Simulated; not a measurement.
# B2Co3Y, PBE: a self-consistent calculation at fixed positions

Program: an electronic-structure code (development build), plane waves with its own PAW datasets. The cell is strained, with displaced atoms. It was generated, and needn't be a real material.

## Input

Lengths are in Å, energies in eV and positions fractional. Keys for the starting density, mixing and convergence are left out.

```yaml
crystal:
  lattice:
    - [2.513231, 4.425704, -0.006676]
    - [-2.582658, 4.465788, 0.000203]
    - [-0.004144, -0.002252, 3.02353]
  atoms:
    - { symbol: B, position: [0.315448, 0.349581, 0.999634] }
    - { symbol: B, position: [0.681989, 0.671037, 0.984251] }
    - { symbol: Co, position: [0.498898, 0.512971, 0.501505], spin: 3, spin_axis: [1.0, 0.0, 0.0] }
    - { symbol: Co, position: [0.501569, 0.983554, 0.483423], spin: 3, spin_axis: [-0.5, 0.86602, 0.0] }
    - { symbol: Co, position: [0.021416, 0.510691, 0.492604], spin: 3, spin_axis: [-0.49999, -0.86603, 0.0] }
    - { symbol: "Y", position: [0.022581, 0.989572, 0.037714] }
kpoints:
  mp_grid: { grid: [4, 4, 6], shift: [0.0, 0.0, 0.0] }
magnetization:
  noncollinear: true
  spin_orbit: false
scf:
  occupations: { method: methfessel_paxton, width: 0.1406 }
hamiltonian:
  pseudopotentials: { kind: paw }
  xc: pbe
basis:
  ecutwfc: 420
```

## Result

- Free energy: -19541.4828 eV per cell, -3256.9138 eV per atom (its zero depends on the PAW datasets)
- Energy extrapolated to zero smearing: -19541.4835 eV per cell
- Valence electrons: 68
- k-points at the start of the run: 52
- Spin: spinor wavefunctions
- Total spin moment of the cell: about (0.2, 0.1, 0.0) μB

Electrons near each atom are the smooth valence density's integral over a sphere (radii in Å: B 1.15, Co 1.39, Y 1.40). The spheres may overlap, only waves up to 11 Å⁻¹ are summed, and the values aren't ionic charges. The spin moments are the program's own, under a smooth weight round each atom that overlaps its neighbours', so an atom can show some of a neighbour's spin and they needn't add up to the total.

| Atom | Electrons | Spin moment (x, y, z), μB |
|---|---|---|
| B 1 | 2.96 | 0.00, 0.00, 0.00 |
| B 2 | 2.92 | 0.00, 0.00, 0.00 |
| Co 3 | 17.15 | 0.23, 0.08, 0.00 |
| Co 4 | 17.20 | 0.02, 0.01, 0.00 |
| Co 5 | 17.39 | 0.00, 0.00, 0.00 |
| Y 6 | 9.04 | -0.01, 0.00, 0.00 |

Long-wave Fourier components of the smooth valence density, as its integral over the cell times exp(-iG·r), in electrons:

| h k l | d, Å | Re | Im |
|---|---|---|---|
| 0 1 0 | 4.451 | -9.38 | 4.37 |
| 1 1 0 | 4.445 | -9.18 | 0.03 |
| 1 0 0 | 4.391 | -9.05 | -3.03 |
| 0 0 1 | 3.023 | -30.0 | -2.91 |
| 1 2 0 | 2.579 | -5.35 | -3.85 |
| 1 -1 0 | 2.548 | -5.41 | 2.41 |
| 2 1 0 | 2.545 | -4.82 | 4.54 |
| 0 1 1 | 2.503 | 14.5 | -4.33 |
| 1 1 -1 | 2.502 | 14.0 | -1.39 |
| 0 1 -1 | 2.499 | 14.3 | -0.76 |
| 1 1 1 | 2.498 | 14.0 | 0.16 |
| 1 0 -1 | 2.494 | 14.9 | 1.39 |
| 1 0 1 | 2.487 | 14.2 | 0.47 |
| 0 2 0 | 2.225 | 33.5 | -0.35 |

This state isn't known to be the ground state.
